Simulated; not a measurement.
# Cu2O4Cs2, a composed functional: a self-consistent calculation at fixed positions

Program: an electronic-structure code (development build), plane waves with its own PAW datasets. The cell is a slab in vacuum. It was generated, and needn't be a real material.

## Input

Lengths are in Å, energies in eV and positions fractional. Keys for the starting density, mixing and convergence are left out.

```yaml
crystal:
  lattice:
    - [6.66083, 0.0, 0.0]
    - [0.038832, 5.487755, 0.0]
    - [0.0, 0.0, 21.4238568]
  atoms:
    - { symbol: Cu, position: [0.301894, 0.773146, 0.60070424] }
    - { symbol: Cu, position: [0.278219, 0.254734, 0.60324604] }
    - { symbol: O, position: [0.809555, 0.986749, 0.39915001] }
    - { symbol: O, position: [0.469359, 0.491435, 0.58021981] }
    - { symbol: O, position: [0.462042, 0.993563, 0.57685961] }
    - { symbol: O, position: [0.812113, 0.491225, 0.39675396] }
    - { symbol: Cs, position: [0.43594, 0.755604, 0.44766439] }
    - { symbol: Cs, position: [0.851227, 0.265015, 0.53455642] }
kpoints:
  mp_grid: { grid: [3, 4, 1], shift: [0.5, 0.5, 0.0] }
magnetization:
  spin_polarized: false
scf:
  occupations: { method: fermi_dirac }
  lower_state_search: "off"
hamiltonian:
  pseudopotentials: { kind: paw }
  xc:
    exchange: { pbe: { weight: 1.0, kappa: 0.857, mu: 0.1151 } }
    correlation: lda
efield:
  axis: 3
  dipole_correction: true
  amplitude: -0.299
basis:
  ecutwfc: 420
```

## Result

- Free energy: -26739.7743 eV per cell, -3342.4718 eV per atom (its zero depends on the PAW datasets)
- Energy extrapolated to zero smearing: -26739.5765 eV per cell
- Valence electrons: 80
- k-points at the start of the run: 6
- Spin: not polarised

Electrons near each atom are the smooth valence density's integral over a sphere (radii in Å: Cu 1.40, O 0.95, Cs 1.40). The spheres may overlap, only waves up to 11 Å⁻¹ are summed, and the values aren't ionic charges.

| Atom | Electrons |
|---|---|
| Cu 1 | 19.10 |
| Cu 2 | 18.61 |
| O 3 | 5.17 |
| O 4 | 5.50 |
| O 5 | 5.61 |
| O 6 | 5.16 |
| Cs 7 | 6.69 |
| Cs 8 | 6.68 |

Long-wave Fourier components of the smooth valence density, as its integral over the cell times exp(-iG·r), in electrons:

| h k l | d, Å | Re | Im |
|---|---|---|---|
| 0 0 1 | 21.424 | -67.1 | 20.1 |
| 0 0 2 | 10.712 | 34.0 | -32.5 |
| 0 0 3 | 7.141 | 5.83 | 32.8 |
| 1 0 0 | 6.661 | -18.1 | -23.1 |
| 1 0 1 | 6.360 | 41.5 | 7.72 |
| 1 0 -1 | 6.360 | -10.4 | 28.6 |
| 1 0 2 | 5.656 | -49.2 | 11.2 |
| 1 0 -2 | 5.656 | 31.9 | -21.9 |
| 0 1 0 | 5.488 | 1.62 | -0.10 |
| 0 0 4 | 5.356 | -37.0 | -21.8 |
| 0 1 1 | 5.316 | 2.35 | 1.03 |
| 0 1 -1 | 5.316 | -5.05 | -0.86 |
| 0 1 2 | 4.884 | -5.79 | -1.56 |
| 0 1 -2 | 4.884 | 7.03 | 1.31 |

This state isn't known to be the ground state.
